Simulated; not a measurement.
# SrGa2Pb2, PBE: a self-consistent calculation at fixed positions

Program: an electronic-structure code (development build), plane waves with its own PAW datasets. The cell is a known structure type with other elements put in, then strained and with its atoms displaced. It was generated, and needn't be a real material.

## Input

Lengths are in Å, energies in eV and positions fractional. Keys for the starting density, mixing and convergence are left out.

```yaml
crystal:
  lattice:
    - [-0.003429, 4.842939, -0.007317]
    - [4.847252, -0.003429, -0.003103]
    - [2.425868, 2.429086, -6.184196]
  atoms:
    - { symbol: Sr, position: [0.996282, 0.007147, 0.003388] }
    - { symbol: Ga, position: [0.404073, 0.398339, 0.230806] }
    - { symbol: Ga, position: [0.616258, 0.613903, 0.768239] }
    - { symbol: Pb, position: [0.754748, 0.235374, 0.49819] }
    - { symbol: Pb, position: [0.23879, 0.751126, 0.500124] }
kpoints:
  mp_grid: { grid: [4, 4, 3], shift: [0.5, 0.5, 0.5] }
magnetization:
  spin_polarized: false
scf:
  occupations: { method: fermi_dirac }
  lower_state_search: "off"
hamiltonian:
  pseudopotentials: { kind: paw }
  xc: pbe
basis:
  ecutwfc: 420
```

## Result

- Free energy: -34923.9828 eV per cell, -6984.7966 eV per atom (its zero depends on the PAW datasets)
- Energy extrapolated to zero smearing: -34923.9359 eV per cell
- Valence electrons: 64
- k-points at the start of the run: 24
- Spin: not polarised

Electrons near each atom are the smooth valence density's integral over a sphere (radii in Å: Sr 1.40, Ga 1.40, Pb 1.40). The spheres may overlap, only waves up to 11 Å⁻¹ are summed, and the values aren't ionic charges.

| Atom | Electrons |
|---|---|
| Sr 1 | 7.98 |
| Ga 2 | 11.88 |
| Ga 3 | 11.87 |
| Pb 4 | 12.07 |
| Pb 5 | 12.06 |

Long-wave Fourier components of the smooth valence density, as its integral over the cell times exp(-iG·r), in electrons:

| h k l | d, Å | Re | Im |
|---|---|---|---|
| 0 0 1 | 6.179 | -13.0 | -0.29 |
| 0 1 1 | 4.514 | -10.1 | 0.05 |
| 1 0 1 | 4.514 | -9.64 | 0.93 |
| 0 1 0 | 4.511 | -9.32 | 0.39 |
| 1 0 0 | 4.504 | -9.42 | 1.27 |
| 1 -1 0 | 3.428 | 7.69 | 0.24 |
| 1 1 1 | 3.424 | 7.45 | -3.29 |
| 1 0 2 | 3.142 | 17.0 | -0.74 |
| 0 1 2 | 3.141 | 17.1 | -0.74 |
| 0 1 -1 | 3.137 | 14.0 | -0.54 |
| 1 0 -1 | 3.133 | 13.6 | -0.44 |
| 0 0 2 | 3.090 | 2.15 | -0.15 |
| 1 -1 1 | 2.999 | 21.4 | -0.08 |
| 1 1 2 | 2.998 | 19.6 | 0.79 |

This state isn't known to be the ground state.
